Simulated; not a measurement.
# Ba3P4O9, a composed functional: a self-consistent calculation at fixed positions

Program: an electronic-structure code (development build), plane waves with its own PAW datasets. The cell is a known structure type with other elements put in, at an estimated volume. It was generated, and needn't be a real material.

## Input

Lengths are in Å, energies in eV and positions fractional. Keys for the starting density, mixing and convergence are left out.

```yaml
crystal:
  lattice:
    - [2.902476, 5.027233, 0.0]
    - [-2.902476, 5.027233, 0.0]
    - [0.0, -3.351489, 7.974735]
  atoms:
    - { symbol: Ba, position: [0.0, 0.0, 0.0] }
    - { symbol: Ba, position: [0.1628, 0.1628, 0.4884] }
    - { symbol: Ba, position: [0.5771, 0.5771, 0.7313] }
    - { symbol: P, position: [0.4251, 0.4251, 0.2753] }
    - { symbol: P, position: [0.8658, 0.8658, 0.5974] }
    - { symbol: P, position: [0.7382, 0.7382, 0.2146] }
    - { symbol: P, position: [0.3015, 0.3015, 0.9045] }
    - { symbol: O, position: [0.142, 0.019, 0.744] }
    - { symbol: O, position: [0.583, 0.142, 0.744] }
    - { symbol: O, position: [0.019, 0.583, 0.744] }
    - { symbol: O, position: [0.125, 0.573, 0.411] }
    - { symbol: O, position: [0.713, 0.125, 0.411] }
    - { symbol: O, position: [0.573, 0.713, 0.411] }
    - { symbol: O, position: [0.038, 0.435, 0.084] }
    - { symbol: O, position: [0.611, 0.038, 0.084] }
    - { symbol: O, position: [0.435, 0.611, 0.084] }
kpoints:
  mp_grid: { grid: [4, 4, 3], shift: [0.0, 0.0, 0.5] }
magnetization:
  spin_polarized: false
scf:
  occupations: { method: fermi_dirac }
  lower_state_search: "off"
hamiltonian:
  pseudopotentials: { kind: paw }
  xc: { exchange: pbe, correlation: pbe }
basis:
  ecutwfc: 420
```

## Result

- Free energy: -25976.7038 eV per cell, -1623.5440 eV per atom (its zero depends on the PAW datasets)
- Energy extrapolated to zero smearing: -25976.6963 eV per cell
- Valence electrons: 104
- k-points at the start of the run: 26
- Spin: not polarised

Electrons near each atom are the smooth valence density's integral over a sphere (radii in Å: Ba 1.40, P 1.39, O 0.95). The spheres may overlap, only waves up to 11 Å⁻¹ are summed, and the values aren't ionic charges.

| Atom | Electrons |
|---|---|
| Ba 1 | 7.52 |
| Ba 2 | 7.48 |
| Ba 3 | 7.42 |
| P 4 | 4.20 |
| P 5 | 4.36 |
| P 6 | 4.18 |
| P 7 | 4.19 |
| O 8 | 5.62 |
| O 9 | 5.62 |
| O 10 | 5.62 |
| O 11 | 5.55 |
| O 12 | 5.55 |
| O 13 | 5.55 |
| O 14 | 5.56 |
| O 15 | 5.56 |
| O 16 | 5.56 |

Long-wave Fourier components of the smooth valence density, as its integral over the cell times exp(-iG·r), in electrons:

| h k l | d, Å | Re | Im |
|---|---|---|---|
| 0 0 1 | 7.975 | -1.04 | 3.67 |
| 0 1 0 | 4.920 | 0.09 | 0.32 |
| 1 1 -1 | 4.920 | 0.09 | -0.32 |
| 1 0 0 | 4.920 | 0.09 | 0.32 |
| 0 1 -1 | 4.635 | -2.96 | -6.74 |
| 1 0 -1 | 4.635 | -2.96 | -6.74 |
| 1 1 0 | 4.635 | -2.96 | 6.74 |
| 0 0 2 | 3.987 | 1.54 | -1.47 |
| 0 1 1 | 3.848 | 2.74 | 3.45 |
| 1 0 1 | 3.848 | 2.74 | 3.45 |
| 1 1 -2 | 3.848 | 2.74 | -3.45 |
| 0 1 -2 | 3.466 | 4.14 | -3.15 |
| 1 0 -2 | 3.466 | 4.14 | -3.15 |
| 1 1 1 | 3.466 | 4.14 | 3.15 |

This state isn't known to be the ground state.
